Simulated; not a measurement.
# K4Ge2As4, a composed functional: a self-consistent calculation at fixed positions

Program: an electronic-structure code (development build), plane waves with its own PAW datasets. The cell is strained, with displaced atoms. It was generated, and needn't be a real material.

## Input

Lengths are in Å, energies in eV and positions fractional. Keys for the starting density, mixing and convergence are left out.

```yaml
crystal:
  lattice:
    - [-0.035061, -0.020417, 6.443147]
    - [6.535598, -3.531821, 3.196944]
    - [6.545355, 3.483963, -3.268116]
  atoms:
    - { symbol: K, position: [0.352459, 0.971404, 0.684997] }
    - { symbol: K, position: [0.7165, 0.959765, 0.329008] }
    - { symbol: K, position: [0.164784, 0.675301, 0.049386] }
    - { symbol: K, position: [0.874313, 0.310564, 0.986704] }
    - { symbol: Ge, position: [0.277082, 0.482902, 0.516471] }
    - { symbol: Ge, position: [0.735745, 0.459682, 0.514269] }
    - { symbol: As, position: [0.359996, 0.78524, 0.450126] }
    - { symbol: As, position: [0.640548, 0.21885, 0.571674] }
    - { symbol: As, position: [0.178648, 0.423737, 0.74702] }
    - { symbol: As, position: [0.878605, 0.549184, 0.243926] }
kpoints:
  mp_grid: { grid: [4, 3, 3], shift: [0.5, 0.5, 0.0] }
magnetization:
  spin_polarized: false
scf:
  occupations: { method: cold, width: 0.0233 }
  lower_state_search: "off"
hamiltonian:
  pseudopotentials: { kind: paw }
  xc: { exchange: { rpw86: 0.25, pbe: 0.75 }, correlation: lda }
basis:
  ecutwfc: 420
```

## Result

- Free energy: -34534.7205 eV per cell, -3453.4720 eV per atom (its zero depends on the PAW datasets)
- Energy extrapolated to zero smearing: -34534.7205 eV per cell
- Valence electrons: 124
- k-points at the start of the run: 18
- Spin: not polarised

Electrons near each atom are the smooth valence density's integral over a sphere (radii in Å: K 1.40, Ge 1.40, As 1.40). The spheres may overlap, only waves up to 11 Å⁻¹ are summed, and the values aren't ionic charges.

| Atom | Electrons |
|---|---|
| K 1 | 7.91 |
| K 2 | 7.86 |
| K 3 | 7.87 |
| K 4 | 7.86 |
| Ge 5 | 13.57 |
| Ge 6 | 13.14 |
| As 7 | 14.14 |
| As 8 | 14.45 |
| As 9 | 14.32 |
| As 10 | 14.18 |

Long-wave Fourier components of the smooth valence density, as its integral over the cell times exp(-iG·r), in electrons:

| h k l | d, Å | Re | Im |
|---|---|---|---|
| 0 1 1 | 6.540 | 30.7 | 2.01 |
| 0 1 0 | 6.187 | -35.6 | -3.68 |
| 0 0 1 | 6.150 | -41.7 | 2.71 |
| 1 0 -1 | 5.805 | 7.27 | 7.76 |
| 1 1 0 | 5.755 | -0.97 | 2.04 |
| 1 1 -1 | 4.754 | -3.19 | -3.23 |
| 1 0 0 | 4.724 | -1.76 | -2.31 |
| 1 -1 -1 | 3.853 | 17.4 | -1.57 |
| 1 0 -2 | 3.851 | -17.1 | -0.57 |
| 1 2 0 | 3.840 | 20.6 | -3.49 |
| 1 1 1 | 3.806 | -17.5 | 0.31 |
| 0 2 1 | 3.712 | -26.6 | -12.3 |
| 0 1 2 | 3.688 | -19.8 | 4.18 |
| 1 -1 -2 | 3.629 | 0.24 | -7.30 |

This state isn't known to be the ground state.
